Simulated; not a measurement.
# CsHgF3B6, PBE with spin-orbit coupling: a self-consistent calculation at fixed positions

Program: an electronic-structure code (development build), plane waves with its own PAW datasets. The cell is a known structure type with other elements put in, at an estimated volume. It was generated, and needn't be a real material.

## Input

Lengths are in Å, energies in eV and positions fractional. Keys for the starting density, mixing and convergence are left out.

```yaml
crystal:
  lattice:
    - [5.534587, 0.0, 0.0]
    - [0.0, 5.534587, 0.0]
    - [0.0, 0.0, 5.534587]
  atoms:
    - { symbol: Cs, position: [0.0, 0.0, 0.0] }
    - { symbol: Hg, position: [0.5, 0.5, 0.5] }
    - { symbol: F, position: [0.0, 0.5, 0.5] }
    - { symbol: F, position: [0.5, 0.0, 0.5] }
    - { symbol: F, position: [0.5, 0.5, 0.0] }
    - { symbol: B, position: [0.0, 0.24, 0.5] }
    - { symbol: B, position: [0.0, 0.76, 0.5] }
    - { symbol: B, position: [0.5, 0.0, 0.24] }
    - { symbol: B, position: [0.5, 0.0, 0.76] }
    - { symbol: B, position: [0.24, 0.5, 0.0] }
    - { symbol: B, position: [0.76, 0.5, 0.0] }
kpoints:
  mp_grid: { grid: [3, 3, 3], shift: [0.0, 0.0, 0.0] }
magnetization:
  noncollinear: true
  spin_orbit: true
scf:
  occupations: { method: fermi_dirac }
hamiltonian:
  pseudopotentials: { kind: paw_fr }
  xc: pbe
basis:
  ecutwfc: 420
```

## Result

- Free energy: -22864.0086 eV per cell, -2078.5462 eV per atom (its zero depends on the PAW datasets)
- Energy extrapolated to zero smearing: -22863.8981 eV per cell
- Valence electrons: 68
- k-points at the start of the run: 4
- Spin: spinor wavefunctions, with every site's spin moment under 0.01 μB

Electrons near each atom are the smooth valence density's integral over a sphere (radii in Å: Cs 1.40, Hg 1.40, F 0.96, B 1.15). The spheres may overlap, only waves up to 11 Å⁻¹ are summed, and the values aren't ionic charges.

| Atom | Electrons |
|---|---|
| Cs 1 | 6.75 |
| Hg 2 | 18.58 |
| F 3 | 6.90 |
| F 4 | 6.90 |
| F 5 | 6.90 |
| B 6 | 2.86 |
| B 7 | 2.86 |
| B 8 | 2.86 |
| B 9 | 2.86 |
| B 10 | 2.86 |
| B 11 | 2.86 |

Long-wave Fourier components of the smooth valence density, as its integral over the cell times exp(-iG·r), in electrons:

| h k l | d, Å | Re | Im |
|---|---|---|---|
| 0 0 1 | 5.535 | -16.8 | 0.00 |
| 0 1 0 | 5.535 | -16.8 | 0.00 |
| 1 0 0 | 5.535 | -16.8 | 0.00 |
| 0 1 1 | 3.913 | 10.2 | 0.00 |
| 0 1 -1 | 3.913 | 10.2 | 0.00 |
| 1 0 1 | 3.913 | 10.2 | 0.00 |
| 1 0 -1 | 3.913 | 10.2 | 0.00 |
| 1 1 0 | 3.913 | 10.2 | 0.00 |
| 1 -1 0 | 3.913 | 10.2 | 0.00 |
| 1 1 1 | 3.195 | 5.41 | 0.00 |
| 1 1 -1 | 3.195 | 5.41 | 0.00 |
| 1 -1 1 | 3.195 | 5.41 | 0.00 |
| 1 -1 -1 | 3.195 | 5.41 | 0.00 |
| 0 0 2 | 2.767 | 31.4 | 0.00 |

This state isn't known to be the ground state.
